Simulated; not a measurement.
# Mg2Cr4O8, PBE: a self-consistent calculation at fixed positions

Program: an electronic-structure code (development build), plane waves with its own PAW datasets. The cell is strained, with displaced atoms. It was generated, and needn't be a real material.

## Input

Lengths are in Å, energies in eV and positions fractional. Keys for the starting density, mixing and convergence are left out.

```yaml
crystal:
  lattice:
    - [0.002645, 4.067011, 4.067975]
    - [4.069099, 0.002395, 4.068225]
    - [4.067764, 4.065926, 0.00373]
  atoms:
    - { symbol: Mg, position: [0.132687, 0.129775, 0.104039] }
    - { symbol: Mg, position: [0.873933, 0.872928, 0.877853] }
    - { symbol: Cr, position: [0.503781, 0.496394, 0.500395] }
    - { symbol: Cr, position: [0.006978, 0.510817, 0.499271] }
    - { symbol: Cr, position: [0.496004, 0.499991, 0.00257] }
    - { symbol: Cr, position: [0.509714, 0.994685, 0.496744] }
    - { symbol: O, position: [0.254764, 0.270768, 0.248564] }
    - { symbol: O, position: [0.284447, 0.742232, 0.738894] }
    - { symbol: O, position: [0.264989, 0.265988, 0.717744] }
    - { symbol: O, position: [0.73296, 0.296042, 0.732166] }
    - { symbol: O, position: [0.720537, 0.264663, 0.26419] }
    - { symbol: O, position: [0.733847, 0.734679, 0.752009] }
    - { symbol: O, position: [0.267677, 0.717912, 0.239828] }
    - { symbol: O, position: [0.731224, 0.746775, 0.292451] }
kpoints:
  mp_grid: { grid: [4, 4, 4], shift: [0.5, 0.5, 0.5] }
magnetization:
  spin_polarized: false
scf:
  occupations: { method: fermi_dirac }
  lower_state_search: "off"
hamiltonian:
  pseudopotentials: { kind: paw }
  xc: pbe
basis:
  ecutwfc: 420
```

## Result

- Free energy: -21903.7075 eV per cell, -1564.5505 eV per atom (its zero depends on the PAW datasets)
- Energy extrapolated to zero smearing: -21903.4231 eV per cell
- Valence electrons: 124
- k-points at the start of the run: 32
- Spin: not polarised

Electrons near each atom are the smooth valence density's integral over a sphere (radii in Å: Mg 1.40, Cr 1.40, O 0.95). The spheres may overlap, only waves up to 11 Å⁻¹ are summed, and the values aren't ionic charges.

| Atom | Electrons |
|---|---|
| Mg 1 | 10.31 |
| Mg 2 | 9.99 |
| Cr 3 | 14.67 |
| Cr 4 | 14.49 |
| Cr 5 | 14.83 |
| Cr 6 | 14.55 |
| O 7 | 5.79 |
| O 8 | 5.82 |
| O 9 | 5.85 |
| O 10 | 5.82 |
| O 11 | 5.81 |
| O 12 | 5.83 |
| O 13 | 5.84 |
| O 14 | 5.84 |

Long-wave Fourier components of the smooth valence density, as its integral over the cell times exp(-iG·r), in electrons:

| h k l | d, Å | Re | Im |
|---|---|---|---|
| 1 1 1 | 4.699 | 15.8 | -1.49 |
| 0 1 0 | 4.695 | -16.8 | 0.95 |
| 1 0 0 | 4.695 | -16.7 | -0.10 |
| 0 0 1 | 4.693 | -14.0 | 0.33 |
| 0 1 1 | 4.067 | 0.56 | -0.63 |
| 1 1 0 | 4.066 | -0.63 | 1.04 |
| 1 0 1 | 4.065 | 0.74 | -2.09 |
| 1 2 1 | 2.877 | -14.6 | 3.13 |
| 2 1 1 | 2.876 | -14.5 | -1.41 |
| 1 1 2 | 2.876 | -14.2 | -1.77 |
| 1 -1 0 | 2.875 | 14.8 | 0.80 |
| 1 0 -1 | 2.874 | 14.5 | -2.72 |
| 0 1 -1 | 2.874 | 14.5 | -0.66 |
| 1 2 2 | 2.454 | -23.1 | -2.67 |

This state isn't known to be the ground state.
